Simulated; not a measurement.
# Tl24Lu8, r2SCAN: a self-consistent calculation at fixed positions

Program: an electronic-structure code (development build), plane waves with its own PAW datasets. The cell is a slab in vacuum. It was generated, and needn't be a real material.

## Input

Lengths are in Å, energies in eV and positions fractional. Keys for the starting density, mixing and convergence are left out.

```yaml
crystal:
  lattice:
    - [4.523337, 0.0, 0.0]
    - [0.094883, 4.671308, 0.0]
    - [0.0, 0.0, 48.279496]
  atoms:
    - { symbol: Tl, position: [0.516579, 0.471325, 0.02713] }
    - { symbol: Tl, position: [0.491163, 0.562847, 0.127433] }
    - { symbol: Tl, position: [0.569601, 0.440051, 0.220336] }
    - { symbol: Tl, position: [0.489492, 0.521701, 0.318079] }
    - { symbol: Tl, position: [0.449443, 0.51028, 0.413787] }
    - { symbol: Tl, position: [0.462544, 0.504124, 0.52082] }
    - { symbol: Tl, position: [0.505299, 0.553628, 0.610802] }
    - { symbol: Tl, position: [0.525396, 0.578252, 0.710893] }
    - { symbol: Tl, position: [0.991831, 0.491335, 0.069109] }
    - { symbol: Tl, position: [0.985786, 0.539254, 0.17079] }
    - { symbol: Tl, position: [0.994113, 0.457504, 0.272226] }
    - { symbol: Tl, position: [0.956923, 0.471025, 0.363945] }
    - { symbol: Tl, position: [0.996256, 0.542314, 0.467784] }
    - { symbol: Tl, position: [0.976982, 0.531417, 0.561362] }
    - { symbol: Tl, position: [0.000839, 0.51516, 0.659483] }
    - { symbol: Tl, position: [0.996578, 0.462096, 0.7596] }
    - { symbol: Tl, position: [0.511224, 0.027494, 0.074115] }
    - { symbol: Tl, position: [0.508192, 0.995001, 0.171643] }
    - { symbol: Tl, position: [0.531242, 0.034577, 0.273537] }
    - { symbol: Tl, position: [0.483821, 0.048598, 0.371058] }
    - { symbol: Tl, position: [0.497096, 0.011396, 0.471114] }
    - { symbol: Tl, position: [0.568943, 0.012634, 0.561326] }
    - { symbol: Tl, position: [0.499213, 0.054951, 0.662678] }
    - { symbol: Tl, position: [0.480915, 0.972922, 0.763532] }
    - { symbol: Lu, position: [0.03029, 0.01261, 0.025788] }
    - { symbol: Lu, position: [0.94704, 0.053524, 0.121531] }
    - { symbol: Lu, position: [0.018803, 0.027604, 0.220963] }
    - { symbol: Lu, position: [0.00949, 0.972922, 0.319413] }
    - { symbol: Lu, position: [0.959204, 0.03925, 0.419367] }
    - { symbol: Lu, position: [0.999856, 0.031236, 0.51277] }
    - { symbol: Lu, position: [0.999512, 0.060868, 0.613712] }
    - { symbol: Lu, position: [0.999802, 0.015627, 0.708401] }
kpoints:
  mp_grid: { grid: [4, 4, 1], shift: [0.0, 0.5, 0.0] }
magnetization:
  spin_polarized: false
scf:
  occupations: { method: fermi_dirac }
  lower_state_search: "off"
hamiltonian:
  pseudopotentials: { kind: paw }
  xc: r2scan
basis:
  ecutwfc: 500
```

## Result

- Free energy: -392956.3759 eV per cell, -12279.8867 eV per atom (its zero depends on the PAW datasets)
- Energy extrapolated to zero smearing: -392956.1231 eV per cell
- Valence electrons: 512
- k-points at the start of the run: 8
- Spin: not polarised

Electrons near each atom are the smooth valence density's integral over a sphere (radii in Å: Tl 1.40, Lu 1.40). The spheres may overlap, only waves up to 11 Å⁻¹ are summed, and the values aren't ionic charges.

| Atom | Electrons |
|---|---|
| Tl 1 | 11.41 |
| Tl 2 | 11.42 |
| Tl 3 | 11.43 |
| Tl 4 | 11.43 |
| Tl 5 | 11.39 |
| Tl 6 | 11.45 |
| Tl 7 | 11.38 |
| Tl 8 | 11.42 |
| Tl 9 | 11.43 |
| Tl 10 | 11.41 |
| Tl 11 | 11.42 |
| Tl 12 | 11.41 |
| Tl 13 | 11.39 |
| Tl 14 | 11.44 |
| Tl 15 | 11.40 |
| Tl 16 | 11.28 |
| Tl 17 | 11.41 |
| Tl 18 | 11.42 |
| Tl 19 | 11.42 |
| Tl 20 | 11.41 |
| Tl 21 | 11.41 |
| Tl 22 | 11.44 |
| Tl 23 | 11.41 |
| Tl 24 | 11.27 |
| Lu 25 | 22.71 |
| Lu 26 | 22.77 |
| Lu 27 | 22.79 |
| Lu 28 | 22.81 |
| Lu 29 | 22.74 |
| Lu 30 | 22.85 |
| Lu 31 | 22.76 |
| Lu 32 | 22.77 |

Long-wave Fourier components of the smooth valence density, as its integral over the cell times exp(-iG·r), in electrons:

| h k l | d, Å | Re | Im |
|---|---|---|---|
| 0 0 1 | 48.279 | -100 | -84.5 |
| 0 0 2 | 24.140 | -13.8 | -102 |
| 0 0 3 | 16.093 | 32.2 | -52.0 |
| 0 0 4 | 12.070 | 22.0 | -11.7 |
| 0 0 5 | 9.656 | -14.3 | -4.46 |
| 0 0 6 | 8.047 | -2.61 | -29.1 |
| 0 0 7 | 6.897 | 8.06 | -33.8 |
| 0 0 8 | 6.035 | 16.7 | -18.9 |
| 0 0 9 | 5.364 | 1.99 | 3.09 |
| 0 0 10 | 4.828 | 26.5 | -78.2 |
| 0 1 0 | 4.671 | 87.1 | -28.0 |
| 0 1 1 | 4.650 | -25.5 | -13.1 |
| 0 1 -1 | 4.650 | -4.18 | 18.9 |
| 0 1 2 | 4.586 | -4.34 | -20.6 |

This state isn't known to be the ground state.
